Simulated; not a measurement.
# Mg4Pb4Li8, PBEsol: a self-consistent calculation at fixed positions

Program: an electronic-structure code (development build), plane waves with its own PAW datasets. The cell is a slab in vacuum. It was generated, and needn't be a real material.

## Input

Lengths are in Å, energies in eV and positions fractional. Keys for the starting density, mixing and convergence are left out.

```yaml
crystal:
  lattice:
    - [4.80277, 0.0, 0.0]
    - [2.446228, -4.162809, 0.0]
    - [0.0, 0.0, 31.58824278]
  atoms:
    - { symbol: Mg, position: [0.156341, 0.100828, 0.30406869] }
    - { symbol: Mg, position: [0.510558, 0.399803, 0.42385703] }
    - { symbol: Mg, position: [0.846311, 0.721438, 0.54527187] }
    - { symbol: Mg, position: [0.255118, 0.002887, 0.66918565] }
    - { symbol: Pb, position: [0.791066, 0.800772, 0.3646307] }
    - { symbol: Pb, position: [0.147202, 0.086018, 0.48236236] }
    - { symbol: Pb, position: [0.530233, 0.330999, 0.61227539] }
    - { symbol: Pb, position: [0.882677, 0.706598, 0.73091254] }
    - { symbol: Li, position: [0.489546, 0.47689, 0.33095453] }
    - { symbol: Li, position: [0.832175, 0.747735, 0.45917742] }
    - { symbol: Li, position: [0.16742, 0.064836, 0.57735538] }
    - { symbol: Li, position: [0.512271, 0.349749, 0.69755055] }
    - { symbol: Li, position: [0.777827, 0.821882, 0.26908746] }
    - { symbol: Li, position: [0.111631, 0.12555, 0.39136831] }
    - { symbol: Li, position: [0.493364, 0.412997, 0.51956461] }
    - { symbol: Li, position: [0.863762, 0.68186, 0.63723505] }
kpoints:
  mp_grid: { grid: [4, 4, 1], shift: [0.5, 0.5, 0.0] }
magnetization:
  spin_polarized: false
scf:
  occupations: { method: fermi_dirac }
  lower_state_search: "off"
hamiltonian:
  pseudopotentials: { kind: paw }
  xc: pbesol
efield:
  axis: 3
  dipole_correction: true
  amplitude: 0.135
basis:
  ecutwfc: 420
```

## Result

- Free energy: -56293.6089 eV per cell, -3518.3506 eV per atom (its zero depends on the PAW datasets)
- Energy extrapolated to zero smearing: -56293.5221 eV per cell
- Valence electrons: 120
- k-points at the start of the run: 8
- Spin: not polarised

Electrons near each atom are the smooth valence density's integral over a sphere (radii in Å: Mg 1.40, Pb 1.40, Li 1.40). The spheres may overlap, only waves up to 11 Å⁻¹ are summed, and the values aren't ionic charges.

| Atom | Electrons |
|---|---|
| Mg 1 | 8.85 |
| Mg 2 | 8.83 |
| Mg 3 | 8.84 |
| Mg 4 | 8.85 |
| Pb 5 | 12.14 |
| Pb 6 | 12.13 |
| Pb 7 | 12.15 |
| Pb 8 | 11.97 |
| Li 9 | 2.68 |
| Li 10 | 2.77 |
| Li 11 | 2.70 |
| Li 12 | 2.76 |
| Li 13 | 2.42 |
| Li 14 | 2.78 |
| Li 15 | 2.69 |
| Li 16 | 2.78 |

Long-wave Fourier components of the smooth valence density, as the integral over the cell of the density times exp(-iG·r), in electrons:

| h k l | d, Å | Re | Im |
|---|---|---|---|
| 0 0 1 | 31.588 | -77.3 | 6.98 |
| 0 0 2 | 15.794 | 2.08 | 0.08 |
| 0 0 3 | 10.529 | 25.1 | -8.36 |
| 0 0 4 | 7.897 | -3.46 | 2.91 |
| 0 0 5 | 6.318 | -12.2 | 5.11 |
| 0 0 6 | 5.265 | 3.40 | -0.15 |
| 0 0 7 | 4.513 | 3.28 | -8.49 |
| 1 1 0 | 4.179 | -10.4 | 1.79 |
| 0 1 0 | 4.163 | 8.92 | 3.77 |
| 1 1 1 | 4.143 | -5.62 | -3.56 |
| 1 1 -1 | 4.143 | 9.04 | 2.49 |
| 1 0 0 | 4.141 | 5.84 | 4.74 |
| 0 1 1 | 4.127 | -8.68 | -3.93 |
| 0 1 -1 | 4.127 | -0.39 | 9.36 |

This state isn't known to be the ground state.
